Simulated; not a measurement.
# Mo10B4Si2, revPBE: a self-consistent calculation at fixed positions

Program: an electronic-structure code (development build), plane waves with its own PAW datasets. The cell matches entry 1510767 of the Crystallography Open Database, at 0.998 times its volume per atom.

## Input

Lengths are in Å, energies in eV and positions fractional. Keys for the starting density, mixing and convergence are left out.

```yaml
crystal:
  lattice:
    - [-3.00316389, 3.00316389, 5.52112443]
    - [3.00316389, -3.00316389, 5.52112443]
    - [3.00316389, 3.00316389, -5.52112443]
  atoms:
    - { symbol: Mo, position: [0.8041, 0.3041, 0.8306] }
    - { symbol: Mo, position: [0.3041, 0.4735, 0.5] }
    - { symbol: Mo, position: [0.4735, 0.9735, 0.1694] }
    - { symbol: Mo, position: [0.9735, 0.8041, 0.5] }
    - { symbol: Mo, position: [0.6959, 0.5265, 0.5] }
    - { symbol: Mo, position: [0.1959, 0.6959, 0.1694] }
    - { symbol: Mo, position: [0.0265, 0.1959, 0.5] }
    - { symbol: Mo, position: [0.5265, 0.0265, 0.8306] }
    - { symbol: Mo, position: [0.0, 0.0, 0.0] }
    - { symbol: Mo, position: [0.5, 0.5, 0.0] }
    - { symbol: B, position: [0.875, 0.375, 0.25] }
    - { symbol: B, position: [0.375, 0.125, 0.5] }
    - { symbol: B, position: [0.125, 0.625, 0.75] }
    - { symbol: B, position: [0.625, 0.875, 0.5] }
    - { symbol: Si, position: [0.25, 0.25, 0.0] }
    - { symbol: Si, position: [0.75, 0.75, 0.0] }
kpoints:
  mp_grid: { grid: [4, 4, 4], shift: [0.0, 0.0, 0.0] }
magnetization:
  spin_polarized: false
scf:
  occupations: { method: fermi_dirac, width: 0.0145 }
  lower_state_search: "off"
hamiltonian:
  pseudopotentials: { kind: paw }
  xc: revpbe
basis:
  ecutwfc: 420
```

## Result

- Free energy: -51519.3161 eV per cell, -3219.9573 eV per atom (its zero depends on the PAW datasets)
- Energy extrapolated to zero smearing: -51519.3131 eV per cell
- Valence electrons: 160
- k-points at the start of the run: 13
- Spin: not polarised

Electrons near each atom are the smooth valence density's integral over a sphere (radii in Å: Mo 1.40, B 1.15, Si 1.40). The spheres may overlap, only waves up to 11 Å⁻¹ are summed, and the values aren't ionic charges.

| Atom | Electrons |
|---|---|
| Mo 1 | 12.93 |
| Mo 2 | 12.93 |
| Mo 3 | 12.93 |
| Mo 4 | 12.93 |
| Mo 5 | 12.93 |
| Mo 6 | 12.93 |
| Mo 7 | 12.93 |
| Mo 8 | 12.93 |
| Mo 9 | 13.17 |
| Mo 10 | 13.17 |
| B 11 | 3.15 |
| B 12 | 3.15 |
| B 13 | 3.15 |
| B 14 | 3.15 |
| Si 15 | 4.17 |
| Si 16 | 4.17 |

Long-wave Fourier components of the smooth valence density, as its integral over the cell times exp(-iG·r), in electrons:

| h k l | d, Å | Re | Im |
|---|---|---|---|
| 1 1 -1 | 5.521 | 11.1 | 0.00 |
| 0 0 1 | 4.247 | -0.40 | 0.00 |
| 1 -1 0 | 4.247 | -0.40 | 0.00 |
| 0 2 -1 | 3.366 | 14.2 | 0.00 |
| 1 1 0 | 3.366 | 14.2 | 0.00 |
| 1 1 -2 | 3.366 | 14.2 | 0.00 |
| 2 0 -1 | 3.366 | 14.2 | 0.00 |
| 1 -1 1 | 3.003 | -12.3 | 0.00 |
| 1 -1 -1 | 3.003 | -12.3 | 0.00 |
| 2 2 -2 | 2.761 | -32.2 | 0.00 |
| 0 2 0 | 2.638 | 16.3 | 0.00 |
| 0 2 -2 | 2.638 | 16.3 | 0.00 |
| 2 0 0 | 2.638 | 16.3 | 0.00 |
| 2 0 -2 | 2.638 | 16.3 | 0.00 |

This state isn't known to be the ground state.
